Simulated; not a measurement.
# Ce4Pt2P4F2, r2SCAN: a self-consistent calculation at fixed positions

Program: an electronic-structure code (development build), plane waves with its own PAW datasets. The cell is a known structure type with other elements put in, at an estimated volume. It was generated, and needn't be a real material.

## Input

Lengths are in Å, energies in eV and positions fractional. Keys for the starting density, mixing and convergence are left out.

```yaml
crystal:
  lattice:
    - [0.0, 4.309772, 0.0]
    - [7.689244, -2.154886, 0.0]
    - [-1.049283, 2.154886, -7.665382]
  atoms:
    - { symbol: Ce, position: [0.13162, 0.95219, 0.68895] }
    - { symbol: Ce, position: [0.86838, 0.04781, 0.31105] }
    - { symbol: Ce, position: [0.17243, 0.61335, 0.26849] }
    - { symbol: Ce, position: [0.82757, 0.38665, 0.73151] }
    - { symbol: Pt, position: [0.41128, 0.69824, 0.87568] }
    - { symbol: Pt, position: [0.58872, 0.30176, 0.12432] }
    - { symbol: P, position: [0.14855, 0.2694, 0.9723] }
    - { symbol: P, position: [0.85145, 0.7306, 0.0277] }
    - { symbol: P, position: [0.54815, 0.6446, 0.5483] }
    - { symbol: P, position: [0.45185, 0.3554, 0.4517] }
    - { symbol: F, position: [0.2784, 0.9264, 0.3696] }
    - { symbol: F, position: [0.7216, 0.0736, 0.6304] }
kpoints:
  mp_grid: { grid: [5, 3, 3], shift: [0.5, 0.0, 0.0] }
magnetization:
  spin_polarized: false
scf:
  occupations: { method: fermi_dirac }
  lower_state_search: standard
hamiltonian:
  pseudopotentials: { kind: paw }
  xc: r2scan
basis:
  ecutwfc: 500
```

## Result

- Free energy: -56104.8586 eV per cell, -4675.4049 eV per atom (its zero depends on the PAW datasets)
- Energy extrapolated to zero smearing: -56104.3921 eV per cell
- Valence electrons: 118
- k-points at the start of the run: 23
- Spin: not polarised

Electrons near each atom are the smooth valence density's integral over a sphere (radii in Å: Ce 1.40, Pt 1.40, P 1.39, F 0.96). The spheres may overlap, only waves up to 11 Å⁻¹ are summed, and the values aren't ionic charges.

| Atom | Electrons |
|---|---|
| Ce 1 | 9.25 |
| Ce 2 | 9.25 |
| Ce 3 | 9.25 |
| Ce 4 | 9.25 |
| Pt 5 | 17.05 |
| Pt 6 | 17.05 |
| P 7 | 4.62 |
| P 8 | 4.62 |
| P 9 | 4.65 |
| P 10 | 4.65 |
| F 11 | 6.79 |
| F 12 | 6.79 |

Long-wave Fourier components of the smooth valence density, as its integral over the cell times exp(-iG·r), in electrons:

| h k l | d, Å | Re | Im |
|---|---|---|---|
| 0 0 1 | 7.665 | 5.00 | 0.00 |
| 0 1 0 | 7.618 | -1.06 | 0.00 |
| 0 1 -1 | 5.812 | -5.78 | 0.00 |
| 0 1 1 | 5.071 | -25.7 | 0.00 |
| 1 0 0 | 4.041 | -11.7 | 0.00 |
| 1 -1 1 | 4.041 | -11.7 | 0.00 |
| 1 0 1 | 3.966 | -11.2 | 0.00 |
| 1 -1 0 | 3.966 | -11.2 | 0.00 |
| 0 0 2 | 3.833 | -12.5 | 0.00 |
| 0 2 0 | 3.809 | -8.07 | 0.00 |
| 0 1 -2 | 3.627 | 21.3 | 0.00 |
| 0 2 -1 | 3.612 | -27.1 | 0.00 |
| 1 0 -1 | 3.280 | -8.75 | 0.00 |
| 1 -1 2 | 3.280 | -8.75 | 0.00 |

This state isn't known to be the ground state.
